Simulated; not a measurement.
# Ti2S2, a composed functional: a self-consistent calculation at fixed positions

Program: an electronic-structure code (development build), plane waves with its own PAW datasets. The cell is a known structure type with other elements put in, at an estimated volume. It was generated, and needn't be a real material.

## Input

Lengths are in Å, energies in eV and positions fractional. Keys for the starting density, mixing and convergence are left out.

```yaml
crystal:
  lattice:
    - [1.923068, 3.33085, 0.0]
    - [-1.923068, 3.33085, 0.0]
    - [0.0, 0.0, 6.27783]
  atoms:
    - { symbol: Ti, position: [0.33333, 0.33334, 0.0], spin: 1.0 }
    - { symbol: Ti, position: [0.66666, 0.66667, 0.5], spin: -1.0 }
    - { symbol: S, position: [0.33333, 0.33334, 0.385], spin: 0.0 }
    - { symbol: S, position: [0.66666, 0.66667, 0.885], spin: 0.0 }
kpoints:
  mp_grid: { grid: [5, 5, 3], shift: [0, 0, 0] }
magnetization:
  spin_polarized: true
scf:
  occupations: { method: fermi_dirac }
hamiltonian:
  pseudopotentials: { kind: paw }
  xc: { preset: r2scan0, exx: 0.177 }
basis:
  ecutwfc: 500
```

## Result

- Free energy: -6822.6878 eV per cell, -1705.6719 eV per atom (its zero depends on the PAW datasets)
- Energy extrapolated to zero smearing: -6822.6872 eV per cell
- Valence electrons: 36
- k-points at the start of the run: 12
- Spin: collinear
- Total spin moment of the cell: about 0.0 μB

Electrons near each atom are the smooth valence density's integral over a sphere (radii in Å: Ti 1.40, S 1.32). The spheres may overlap, only waves up to 11 Å⁻¹ are summed, and the values aren't ionic charges. The spin moments are the program's own, from other spheres that don't overlap.

| Atom | Electrons | Spin moment, μB |
|---|---|---|
| Ti 1 | 11.13 | 1.28 |
| Ti 2 | 11.13 | -1.28 |
| S 3 | 5.71 | -0.01 |
| S 4 | 5.71 | 0.01 |

Long-wave Fourier components of the smooth valence density, as its integral over the cell times exp(-iG·r), in electrons:

| h k l | d, Å | Re | Im |
|---|---|---|---|
| 1 1 0 | 3.331 | -11.1 | 0.00 |
| 0 1 0 | 3.331 | -11.1 | 0.00 |
| 1 0 0 | 3.331 | -11.1 | 0.00 |
| 0 0 2 | 3.139 | 15.9 | 5.91 |
| 0 1 1 | 2.942 | -3.01 | -9.14 |
| 0 1 -1 | 2.942 | 3.01 | -9.14 |
| 1 0 1 | 2.942 | -3.01 | -9.14 |
| 1 0 -1 | 2.942 | 3.01 | -9.14 |
| 1 1 1 | 2.942 | 3.01 | 9.14 |
| 1 1 -1 | 2.942 | -3.01 | 9.14 |
| 0 1 2 | 2.284 | -6.02 | -1.27 |
| 0 1 -2 | 2.284 | -6.02 | 1.27 |
| 1 0 2 | 2.284 | -6.02 | -1.27 |
| 1 0 -2 | 2.284 | -6.02 | 1.27 |

This state isn't known to be the ground state. A hybrid can settle in a wrong state on a partly filled d or f shell, so these values are doubtful.
